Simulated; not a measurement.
# K2Li2Cr2O8, PBE: a self-consistent calculation at fixed positions

Program: an electronic-structure code (development build), plane waves with its own PAW datasets. The cell is a known structure type with other elements put in, at an estimated volume. It was generated, and needn't be a real material.

## Input

Lengths are in Å, energies in eV and positions fractional. Keys for the starting density, mixing and convergence are left out.

```yaml
crystal:
  lattice:
    - [2.663124, 4.612661, 0.0]
    - [-2.663124, 4.612661, 0.0]
    - [0.0, 0.0, 8.898174]
  atoms:
    - { symbol: K, position: [0.0, 0.0, 0.0] }
    - { symbol: K, position: [0.0, 0.0, 0.5] }
    - { symbol: Li, position: [0.3333, 0.3334, 0.182] }
    - { symbol: Li, position: [0.6666, 0.6667, 0.682] }
    - { symbol: Cr, position: [0.3333, 0.3334, 0.7917] }
    - { symbol: Cr, position: [0.6666, 0.6667, 0.2917] }
    - { symbol: O, position: [0.3333, 0.3334, 0.97] }
    - { symbol: O, position: [0.6666, 0.6667, 0.47] }
    - { symbol: O, position: [0.401, 0.964, 0.2349] }
    - { symbol: O, position: [0.036, 0.365, 0.7349] }
    - { symbol: O, position: [0.635, 0.401, 0.2349] }
    - { symbol: O, position: [0.599, 0.036, 0.7349] }
    - { symbol: O, position: [0.964, 0.635, 0.2349] }
    - { symbol: O, position: [0.365, 0.599, 0.7349] }
kpoints:
  mp_grid: { grid: [4, 4, 2], shift: [0.0, 0.0, 0.0] }
magnetization:
  spin_polarized: false
scf:
  occupations: { method: fermi_dirac }
  lower_state_search: "off"
hamiltonian:
  pseudopotentials: { kind: paw }
  xc: pbe
total_charge: -1
basis:
  ecutwfc: 420
```

## Result

- Free energy: -14782.3385 eV per cell, -1055.8813 eV per atom (its zero depends on the PAW datasets)
- Energy extrapolated to zero smearing: -14782.2112 eV per cell
- Valence electrons: 101
- k-points at the start of the run: 20
- Spin: not polarised

Electrons near each atom are the smooth valence density's integral over a sphere (radii in Å: K 1.40, Li 1.40, Cr 1.40, O 0.95). The spheres may overlap, only waves up to 11 Å⁻¹ are summed, and the values aren't ionic charges.

| Atom | Electrons |
|---|---|
| K 1 | 7.81 |
| K 2 | 7.81 |
| Li 3 | 4.16 |
| Li 4 | 4.16 |
| Cr 5 | 18.02 |
| Cr 6 | 18.02 |
| O 7 | 5.83 |
| O 8 | 5.83 |
| O 9 | 5.83 |
| O 10 | 5.83 |
| O 11 | 5.83 |
| O 12 | 5.83 |
| O 13 | 5.83 |
| O 14 | 5.83 |

Long-wave Fourier components of the smooth valence density, as its integral over the cell times exp(-iG·r), in electrons:

| h k l | d, Å | Re | Im |
|---|---|---|---|
| 0 1 0 | 4.613 | -11.1 | 0.01 |
| 1 0 0 | 4.613 | -11.1 | -0.01 |
| 1 1 0 | 4.613 | -11.1 | 0.00 |
| 0 0 2 | 4.449 | -31.0 | 5.55 |
| 0 1 1 | 4.095 | 20.4 | -15.0 |
| 0 1 -1 | 4.095 | -20.4 | -15.0 |
| 1 0 1 | 4.095 | 20.4 | -15.0 |
| 1 0 -1 | 4.095 | -20.4 | -15.0 |
| 1 1 1 | 4.095 | -20.4 | 15.0 |
| 1 1 -1 | 4.095 | 20.4 | 15.0 |
| 0 1 2 | 3.202 | 20.4 | -4.17 |
| 0 1 -2 | 3.202 | 20.4 | 4.16 |
| 1 0 2 | 3.202 | 20.4 | -4.16 |
| 1 0 -2 | 3.202 | 20.4 | 4.17 |

This state isn't known to be the ground state.
